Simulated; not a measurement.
# B2Na2P4K4, r2SCAN: a self-consistent calculation at fixed positions

Program: an electronic-structure code (development build), plane waves with its own PAW datasets. The cell is strained, with displaced atoms. It was generated, and needn't be a real material.

## Input

Lengths are in Å, energies in eV and positions fractional. Keys for the starting density, mixing and convergence are left out.

```yaml
crystal:
  lattice:
    - [-0.054685, 5.200383, -0.039219]
    - [6.522813, -2.668841, 0.002495]
    - [-0.065032, 2.682189, -10.753311]
  atoms:
    - { symbol: B, position: [0.502849, 0.006211, 0.003013] }
    - { symbol: Na, position: [0.302836, 0.459543, 0.870428] }
    - { symbol: Na, position: [0.713736, 0.536771, 0.134382] }
    - { symbol: P, position: [0.451833, 0.306601, 0.379754] }
    - { symbol: P, position: [0.536181, 0.688388, 0.628651] }
    - { symbol: K, position: [0.024528, 0.842909, 0.818667] }
    - { symbol: K, position: [0.990817, 0.145825, 0.182176] }
    - { symbol: B, position: [0.504625, 0.507776, 0.505443] }
    - { symbol: P, position: [0.343514, 0.767728, 0.094296] }
    - { symbol: P, position: [0.665527, 0.241459, 0.912249] }
    - { symbol: K, position: [0.180745, 0.758039, 0.415029] }
    - { symbol: K, position: [0.820288, 0.233716, 0.593795] }
kpoints:
  mp_grid: { grid: [4, 3, 2], shift: [0.0, 0.0, 0.5] }
magnetization:
  spin_polarized: false
scf:
  occupations: { method: fermi_dirac, width: 0.02 }
  lower_state_search: "off"
hamiltonian:
  pseudopotentials: { kind: paw }
  xc: r2scan
basis:
  ecutwfc: 500
```

## Result

- Free energy: -12502.9515 eV per cell, -1041.9126 eV per atom (its zero depends on the PAW datasets)
- Energy extrapolated to zero smearing: -12502.9515 eV per cell
- Valence electrons: 80
- k-points at the start of the run: 12
- Spin: not polarised

Electrons near each atom are the smooth valence density's integral over a sphere (radii in Å: B 1.15, Na 1.40, P 1.39, K 1.40). The spheres may overlap, only waves up to 11 Å⁻¹ are summed, and the values aren't ionic charges.

| Atom | Electrons |
|---|---|
| B 1 | 2.89 |
| Na 2 | 8.22 |
| Na 3 | 8.22 |
| P 4 | 4.53 |
| P 5 | 4.68 |
| K 6 | 7.80 |
| K 7 | 7.80 |
| B 8 | 2.92 |
| P 9 | 4.60 |
| P 10 | 4.63 |
| K 11 | 7.81 |
| K 12 | 7.81 |

Long-wave Fourier components of the smooth valence density, as its integral over the cell times exp(-iG·r), in electrons:

| h k l | d, Å | Re | Im |
|---|---|---|---|
| 0 0 1 | 10.733 | 5.64 | 0.23 |
| 0 1 0 | 6.494 | -8.33 | 0.09 |
| 0 1 -1 | 5.558 | 0.68 | 0.00 |
| 0 1 1 | 5.555 | -1.71 | -0.73 |
| 0 0 2 | 5.366 | 3.44 | -0.62 |
| 1 -1 1 | 4.757 | 0.33 | -1.04 |
| 1 -1 0 | 4.727 | 0.35 | -0.60 |
| 1 0 1 | 4.691 | 0.59 | -0.24 |
| 1 0 0 | 4.663 | 0.11 | -0.48 |
| 0 1 -2 | 4.138 | 1.19 | 0.49 |
| 0 1 2 | 4.136 | -7.03 | -0.69 |
| 1 -1 2 | 4.049 | -3.06 | 0.56 |
| 1 0 2 | 4.007 | 11.7 | -0.88 |
| 1 -1 -1 | 3.995 | 10.8 | -0.40 |

This state isn't known to be the ground state.
